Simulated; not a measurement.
# Sb2Br6Rb2Cl, a composed functional: a self-consistent calculation at fixed positions

Program: an electronic-structure code (development build), plane waves with its own PAW datasets. The cell is a crystal's, with a point defect. It was generated, and needn't be a real material.

## Input

Lengths are in Å, energies in eV and positions fractional. Keys for the starting density, mixing and convergence are left out.

```yaml
crystal:
  lattice:
    - [4.033161, 7.08368, -0.012448]
    - [-3.999227, 7.064088, 0.034482]
    - [-0.039418, 0.010685, 6.818878]
  atoms:
    - { symbol: Sb, position: [0.996686, 0.004946, 0.012305] }
    - { symbol: Sb, position: [0.008163, 0.992149, 0.496125] }
    - { symbol: Br, position: [0.186564, 0.160848, 0.25214] }
    - { symbol: Br, position: [0.846972, 0.314342, 0.760556] }
    - { symbol: Br, position: [0.673422, 0.159415, 0.252694] }
    - { symbol: Br, position: [0.830536, 0.841018, 0.747535] }
    - { symbol: Br, position: [0.157896, 0.686652, 0.24245] }
    - { symbol: Br, position: [0.327781, 0.831296, 0.751952] }
    - { symbol: Rb, position: [0.341058, 0.320594, 0.749257] }
    - { symbol: Rb, position: [0.663416, 0.657801, 0.258587] }
    - { symbol: Cl, position: [0.114746, 0.432123, 0.15411] }
kpoints:
  mp_grid: { grid: [3, 3, 3], shift: [0.5, 0.5, 0.0] }
magnetization:
  spin_polarized: false
scf:
  occupations: { method: fermi_dirac }
  lower_state_search: "off"
hamiltonian:
  pseudopotentials: { kind: paw }
  xc: { exchange: { rpbe: 0.7, slater: 0.3 }, correlation: lda }
basis:
  ecutwfc: 420
```

## Result

- Free energy: -37338.2158 eV per cell, -3394.3833 eV per atom (its zero depends on the PAW datasets)
- Energy extrapolated to zero smearing: -37338.1343 eV per cell
- Valence electrons: 97
- k-points at the start of the run: 14
- Spin: not polarised

Electrons near each atom are the smooth valence density's integral over a sphere (radii in Å: Sb 1.40, Br 1.40, Rb 1.40, Cl 1.28). The spheres may overlap, only waves up to 11 Å⁻¹ are summed, and the values aren't ionic charges.

| Atom | Electrons |
|---|---|
| Sb 1 | 12.95 |
| Sb 2 | 12.97 |
| Br 3 | 6.38 |
| Br 4 | 6.11 |
| Br 5 | 6.10 |
| Br 6 | 6.09 |
| Br 7 | 6.24 |
| Br 8 | 6.08 |
| Rb 9 | 7.43 |
| Rb 10 | 7.43 |
| Cl 11 | 6.55 |

Long-wave Fourier components of the smooth valence density, as its integral over the cell times exp(-iG·r), in electrons:

| h k l | d, Å | Re | Im |
|---|---|---|---|
| 1 1 0 | 7.074 | 19.9 | 1.64 |
| 1 0 0 | 6.999 | 29.6 | -4.63 |
| 0 1 0 | 6.970 | 21.5 | -2.56 |
| 0 0 1 | 6.819 | 3.48 | -6.25 |
| 1 1 1 | 4.917 | -3.81 | 3.83 |
| 1 0 -1 | 4.905 | 3.53 | 2.60 |
| 0 1 1 | 4.903 | -1.97 | 0.88 |
| 1 1 -1 | 4.901 | -1.21 | -2.06 |
| 1 0 1 | 4.863 | 1.98 | -5.55 |
| 0 1 -1 | 4.846 | -4.20 | -5.73 |
| 2 1 0 | 4.075 | 21.6 | 4.48 |
| 1 2 0 | 4.058 | 29.0 | 3.22 |
| 1 -1 0 | 4.016 | 21.9 | 2.84 |
| 2 2 0 | 3.537 | 8.41 | -3.03 |

This state isn't known to be the ground state.
